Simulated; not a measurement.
# Ru3B2Ce, PBE +U: a self-consistent calculation at fixed positions

Program: an electronic-structure code (development build), plane waves with its own PAW datasets. The cell is strained, with displaced atoms. It was generated, and needn't be a real material.

## Input

Lengths are in Å, energies in eV and positions fractional. Keys for the starting density, mixing and convergence are left out.

```yaml
crystal:
  lattice:
    - [5.64558962, 0.00470154, -0.0064047]
    - [-2.81872316, 4.84685167, -0.02045323]
    - [-0.00346598, -0.0147819, 3.01676654]
  atoms:
    - { symbol: Ru, position: [0.49027303, 0.98248693, 0.51408198], spin: 2.0 }
    - { symbol: Ru, position: [0.49756322, 0.50676325, 0.50958107], spin: 2.0 }
    - { symbol: Ru, position: [0.99451082, 0.4986798, 0.50330676], spin: 2.0 }
    - { symbol: B, position: [0.33618078, 0.67866582, 0.0168918] }
    - { symbol: B, position: [0.66753582, 0.33950316, 0.99762831] }
    - { symbol: Ce, position: [0.02290451, 0.01336917, 0.0086286], spin: 1.0 }
kpoints:
  mp_grid: { grid: [4, 4, 6], shift: [0.5, 0.0, 0.5] }
magnetization:
  spin_polarized: true
scf:
  occupations: { method: fermi_dirac }
hamiltonian:
  pseudopotentials: { kind: paw }
  xc: pbe
  hubbard:
    projectors: all-electron-ortho-atomic
    sites:
      - { species: Ce, l: f, u_eff: 4.19 }
      - { species: Ru, l: d, u_eff: 3.64 }
basis:
  ecutwfc: 420
```

## Result

- Free energy: -24514.5302 eV per cell, -4085.7550 eV per atom (its zero depends on the PAW datasets)
- Energy extrapolated to zero smearing: -24514.4754 eV per cell
- Valence electrons: 66
- k-points at the start of the run: 48
- Spin: collinear
- Total spin moment of the cell: about 0.3 μB

Electrons near each atom are the smooth valence density's integral over a sphere (radii in Å: Ru 1.40, B 1.15, Ce 1.40). The spheres may overlap, only waves up to 11 Å⁻¹ are summed, and the values aren't ionic charges. The spin moments are the program's own, from other spheres that don't overlap.

| Atom | Electrons | Spin moment, μB |
|---|---|---|
| Ru 1 | 15.56 | -0.24 |
| Ru 2 | 15.50 | -0.21 |
| Ru 3 | 15.49 | -0.21 |
| B 4 | 3.14 | 0.02 |
| B 5 | 2.96 | 0.02 |
| Ce 6 | 9.42 | 1.01 |

Long-wave Fourier components of the smooth valence density, as its integral over the cell times exp(-iG·r), in electrons:

| h k l | d, Å | Re | Im |
|---|---|---|---|
| 1 0 0 | 4.883 | -7.34 | -1.70 |
| 1 -1 0 | 4.876 | -7.32 | 0.47 |
| 0 1 0 | 4.849 | -7.28 | 1.34 |
| 0 0 1 | 3.017 | -21.8 | 1.27 |
| 2 -1 0 | 2.823 | -2.86 | -1.89 |
| 1 1 0 | 2.807 | -2.80 | -3.33 |
| 1 -2 0 | 2.803 | -2.69 | 1.07 |
| 1 0 -1 | 2.574 | 10.6 | 1.07 |
| 0 1 -1 | 2.573 | 10.7 | -1.33 |
| 1 -1 1 | 2.569 | 10.6 | -1.43 |
| 1 -1 -1 | 2.562 | 10.4 | -0.37 |
| 1 0 1 | 2.558 | 10.3 | -1.29 |
| 0 1 1 | 2.550 | 10.5 | -1.47 |
| 2 0 0 | 2.441 | 25.1 | 0.96 |

This state isn't known to be the ground state. An open f shell has many self-consistent states, and a run often ends in a higher one.
